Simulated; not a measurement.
# PaO2, r2SCAN: a self-consistent calculation at fixed positions

Program: an electronic-structure code (development build), plane waves with its own PAW datasets. The cell is disordered. It was generated, and needn't be a real material.

## Input

Lengths are in Å, energies in eV and positions fractional. Keys for the starting density, mixing and convergence are left out.

```yaml
crystal:
  lattice:
    - [3.509961, -0.378012, -0.095535]
    - [0.04712, 3.563127, -0.357615]
    - [-0.20162, 0.152087, 3.508064]
  atoms:
    - { symbol: Pa, position: [0.626047, 0.770675, 0.269203] }
    - { symbol: O, position: [0.483908, 0.232942, 0.780818] }
    - { symbol: O, position: [0.967933, 0.434291, 0.780122] }
kpoints:
  mp_grid: { grid: [5, 5, 5], shift: [0.5, 0.5, 0.0] }
magnetization:
  spin_polarized: false
scf:
  occupations: { method: fermi_dirac, width: 0.1396 }
  lower_state_search: "off"
hamiltonian:
  pseudopotentials: { kind: paw }
  xc: r2scan
basis:
  ecutwfc: 500
```

## Result

- Free energy: -14793.5017 eV per cell, -4931.1672 eV per atom (its zero depends on the PAW datasets)
- Energy extrapolated to zero smearing: -14793.3647 eV per cell
- Valence electrons: 25
- k-points at the start of the run: 63
- Spin: not polarised

Electrons near each atom are the smooth valence density's integral over a sphere (radii in Å: Pa 1.40, O 0.95). The spheres may overlap, only waves up to 11 Å⁻¹ are summed, and the values aren't ionic charges.

| Atom | Electrons |
|---|---|
| Pa 1 | 9.63 |
| O 2 | 5.62 |
| O 3 | 5.57 |

Long-wave Fourier components of the smooth valence density, as the integral over the cell of the density times exp(-iG·r), in electrons:

| h k l | d, Å | Re | Im |
|---|---|---|---|
| 0 1 0 | 3.559 | -3.10 | -0.66 |
| 1 0 0 | 3.501 | -4.23 | 4.65 |
| 0 0 1 | 3.496 | 1.11 | 3.61 |
| 1 -1 0 | 2.626 | -1.79 | -0.44 |
| 1 0 -1 | 2.599 | -1.86 | -2.65 |
| 0 1 -1 | 2.580 | -9.56 | 2.12 |
| 0 1 1 | 2.416 | 7.42 | -4.72 |
| 1 1 0 | 2.384 | -6.18 | -0.27 |
| 1 0 1 | 2.365 | 1.84 | 1.75 |
| 1 -1 -1 | 2.122 | -4.81 | 3.67 |
| 1 -1 1 | 2.077 | 3.20 | -4.84 |
| 1 1 -1 | 2.077 | 1.96 | 2.08 |
| 1 1 1 | 1.877 | -2.23 | -1.42 |
| 0 2 0 | 1.779 | -1.76 | 1.55 |

This state isn't known to be the ground state.
